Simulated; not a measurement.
# La2O2I2, PBE: a self-consistent calculation at fixed positions

Program: an electronic-structure code (development build), plane waves with its own PAW datasets. The cell is strained, with displaced atoms. It was generated, and needn't be a real material.

## Input

Lengths are in Å, energies in eV and positions fractional. Keys for the starting density, mixing and convergence are left out.

```yaml
crystal:
  lattice:
    - [4.201965, 0.003527, 0.00376]
    - [0.003527, 4.214387, -0.005869]
    - [0.008281, -0.012926, 9.245067]
  atoms:
    - { symbol: La, position: [0.987562, 0.474743, 0.140394] }
    - { symbol: La, position: [0.480619, 0.96866, 0.858233] }
    - { symbol: O, position: [0.993056, 0.975939, 0.006033] }
    - { symbol: O, position: [0.532322, 0.46221, 0.977899] }
    - { symbol: I, position: [0.025737, 0.488272, 0.660745] }
    - { symbol: I, position: [0.479605, 0.055672, 0.352066] }
kpoints:
  mp_grid: { grid: [4, 4, 2], shift: [0.0, 0.0, 0.5] }
magnetization:
  spin_polarized: false
scf:
  occupations: { method: fermi_dirac }
  lower_state_search: "off"
hamiltonian:
  pseudopotentials: { kind: paw }
  xc: pbe
basis:
  ecutwfc: 420
```

## Result

- Free energy: -28672.1054 eV per cell, -4778.6842 eV per atom (its zero depends on the PAW datasets)
- Energy extrapolated to zero smearing: -28672.1054 eV per cell
- Valence electrons: 68
- k-points at the start of the run: 16
- Spin: not polarised

Electrons near each atom are the smooth valence density's integral over a sphere (radii in Å: La 1.40, O 0.95, I 1.40). The spheres may overlap, only waves up to 11 Å⁻¹ are summed, and the values aren't ionic charges.

| Atom | Electrons |
|---|---|
| La 1 | 8.14 |
| La 2 | 8.19 |
| O 3 | 5.63 |
| O 4 | 5.64 |
| I 5 | 15.14 |
| I 6 | 15.12 |

Long-wave Fourier components of the smooth valence density, as the integral over the cell of the density times exp(-iG·r), in electrons:

| h k l | d, Å | Re | Im |
|---|---|---|---|
| 0 0 1 | 9.245 | 5.83 | 1.40 |
| 0 0 2 | 4.622 | -1.56 | 1.87 |
| 0 1 0 | 4.214 | -0.69 | -5.58 |
| 1 0 0 | 4.202 | 0.07 | -2.67 |
| 0 1 -1 | 3.839 | 3.69 | 14.5 |
| 0 1 1 | 3.831 | -4.26 | -9.17 |
| 1 0 1 | 3.828 | 2.17 | 13.4 |
| 1 0 -1 | 3.823 | -0.15 | -7.23 |
| 0 1 -2 | 3.119 | 0.28 | -24.5 |
| 1 0 2 | 3.112 | -0.84 | -26.9 |
| 0 1 2 | 3.110 | 3.50 | 26.4 |
| 1 0 -2 | 3.107 | -1.54 | 31.5 |
| 0 0 3 | 3.082 | 21.4 | -1.17 |
| 1 1 0 | 2.978 | -18.4 | 1.96 |

This state isn't known to be the ground state.
